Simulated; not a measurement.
# CAl2SH6, r2SCAN: a self-consistent calculation at fixed positions

Program: an electronic-structure code (development build), plane waves with its own PAW datasets. The system is an isolated atom, molecule or cluster in a periodic box.

## Input

Lengths are in Å, energies in eV and positions fractional. Keys for the starting density, mixing and convergence are left out.

```yaml
crystal:
  lattice:
    - [12.07956, 0.0, 0.0]
    - [0.0, 11.318192, 0.0]
    - [0.0, 0.0, 12.303066]
  atoms:
    - { symbol: C, position: [0.650854396, 0.394505345, 0.523768996] }
    - { symbol: Al, position: [0.523933481, 0.502711899, 0.543335537] }
    - { symbol: Al, position: [0.41874441, 0.566232094, 0.386164334] }
    - { symbol: S, position: [0.483323761, 0.572915226, 0.712660782] }
    - { symbol: H, position: [0.695879981, 0.381357412, 0.601889017] }
    - { symbol: H, position: [0.707344179, 0.43129486, 0.46762945] }
    - { symbol: H, position: [0.61938431, 0.312342584, 0.498209351] }
    - { symbol: H, position: [0.292655821, 0.564586879, 0.389153476] }
    - { symbol: H, position: [0.478602098, 0.609994284, 0.287339218] }
    - { symbol: H, position: [0.511342032, 0.687657416, 0.691413766] }
kpoints:
  mp_grid: { grid: [1, 1, 1], shift: [0.0, 0.0, 0.0] }
magnetization:
  spin_polarized: false
scf:
  occupations: { method: fermi_dirac, width: 0.0113 }
  lower_state_search: "off"
hamiltonian:
  pseudopotentials: { kind: paw }
  xc: r2scan
basis:
  ecutwfc: 500
```

## Result

- Free energy: -2332.8501 eV per cell, -233.2850 eV per atom (its zero depends on the PAW datasets)
- Energy extrapolated to zero smearing: -2332.8501 eV per cell
- Valence electrons: 22
- k-points at the start of the run: 1
- Spin: not polarised

Electrons near each atom are the smooth valence density's integral over a sphere (radii in Å: C 1.06, Al 1.40, S 1.32, H 0.66). The spheres may overlap, only waves up to 11 Å⁻¹ are summed, and the values aren't ionic charges.

| Atom | Electrons |
|---|---|
| C 1 | 4.53 |
| Al 2 | 2.31 |
| Al 3 | 2.40 |
| S 4 | 5.48 |
| H 5 | 0.84 |
| H 6 | 0.91 |
| H 7 | 0.91 |
| H 8 | 0.72 |
| H 9 | 0.73 |
| H 10 | 0.73 |

Long-wave Fourier components of the smooth valence density, as its integral over the cell times exp(-iG·r), in electrons:

| h k l | d, Å | Re | Im |
|---|---|---|---|
| 0 0 1 | 12.303 | -13.7 | 4.85 |
| 1 0 0 | 12.080 | -16.3 | 3.14 |
| 0 1 0 | 11.318 | -17.3 | 1.28 |
| 1 0 1 | 8.620 | 7.19 | -8.68 |
| 1 0 -1 | 8.620 | 11.0 | 0.93 |
| 0 1 1 | 8.330 | 9.71 | -1.69 |
| 0 1 -1 | 8.330 | 11.7 | 5.78 |
| 1 1 0 | 8.259 | 17.6 | -4.53 |
| 1 -1 0 | 8.259 | 8.20 | 0.64 |
| 1 1 1 | 6.857 | -8.08 | 5.99 |
| 1 1 -1 | 6.857 | -14.1 | -1.90 |
| 1 -1 1 | 6.857 | -3.21 | 6.83 |
| 1 -1 -1 | 6.857 | -3.13 | -0.47 |
| 0 0 2 | 6.152 | 1.47 | -2.05 |

This state isn't known to be the ground state.
